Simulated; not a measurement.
# SnH4, PBE: a self-consistent calculation at fixed positions

Program: an electronic-structure code (development build), plane waves with its own PAW datasets. The system is an isolated atom, molecule or cluster in a periodic box.

## Input

Lengths are in Å, energies in eV and positions fractional. Keys for the starting density, mixing and convergence are left out.

```yaml
crystal:
  lattice:
    - [12.489335, 0.0, 0.0]
    - [0.0, 12.385261, 0.0]
    - [0.0, 0.0, 12.306795]
  atoms:
    - { symbol: Sn, position: [0.503640592, 0.486283831, 0.495987532] }
    - { symbol: H, position: [0.456378335, 0.403701693, 0.593724386] }
    - { symbol: H, position: [0.599662368, 0.424001912, 0.406275614] }
    - { symbol: H, position: [0.400337632, 0.538779925, 0.420490344] }
    - { symbol: H, position: [0.560795291, 0.596298307, 0.558054131] }
kpoints:
  mp_grid: { grid: [1, 1, 1], shift: [0.0, 0.0, 0.0] }
magnetization:
  spin_polarized: false
scf:
  occupations: { method: fermi_dirac }
  lower_state_search: "off"
hamiltonian:
  pseudopotentials: { kind: paw }
  xc: pbe
basis:
  ecutwfc: 420
```

## Result

- Free energy: -6086.3068 eV per cell, -1217.2614 eV per atom (its zero depends on the PAW datasets)
- Energy extrapolated to zero smearing: -6086.3068 eV per cell
- Valence electrons: 18
- k-points at the start of the run: 1
- Spin: not polarised

Electrons near each atom are the smooth valence density's integral over a sphere (radii in Å: Sn 1.40, H 0.66). The spheres may overlap, only waves up to 11 Å⁻¹ are summed, and the values aren't ionic charges.

| Atom | Electrons |
|---|---|
| Sn 1 | 12.56 |
| H 2 | 0.67 |
| H 3 | 0.62 |
| H 4 | 0.65 |
| H 5 | 0.66 |

Long-wave Fourier components of the smooth valence density, as its integral over the cell times exp(-iG·r), in electrons:

| h k l | d, Å | Re | Im |
|---|---|---|---|
| 1 0 0 | 12.489 | -16.9 | 0.41 |
| 0 1 0 | 12.385 | -16.8 | -1.35 |
| 0 0 1 | 12.307 | -16.8 | -0.47 |
| 1 1 0 | 8.794 | 15.9 | 0.96 |
| 1 -1 0 | 8.794 | 15.7 | -1.61 |
| 1 0 1 | 8.766 | 15.9 | -0.10 |
| 1 0 -1 | 8.766 | 15.7 | -0.69 |
| 0 1 1 | 8.730 | 15.7 | 1.74 |
| 0 1 -1 | 8.730 | 15.8 | 0.66 |
| 1 1 1 | 7.155 | -14.9 | -1.59 |
| 1 1 -1 | 7.155 | -14.9 | -0.07 |
| 1 -1 1 | 7.155 | -14.9 | 1.47 |
| 1 -1 -1 | 7.155 | -14.8 | 1.46 |
| 2 0 0 | 6.245 | 14.0 | -0.72 |

This state isn't known to be the ground state.
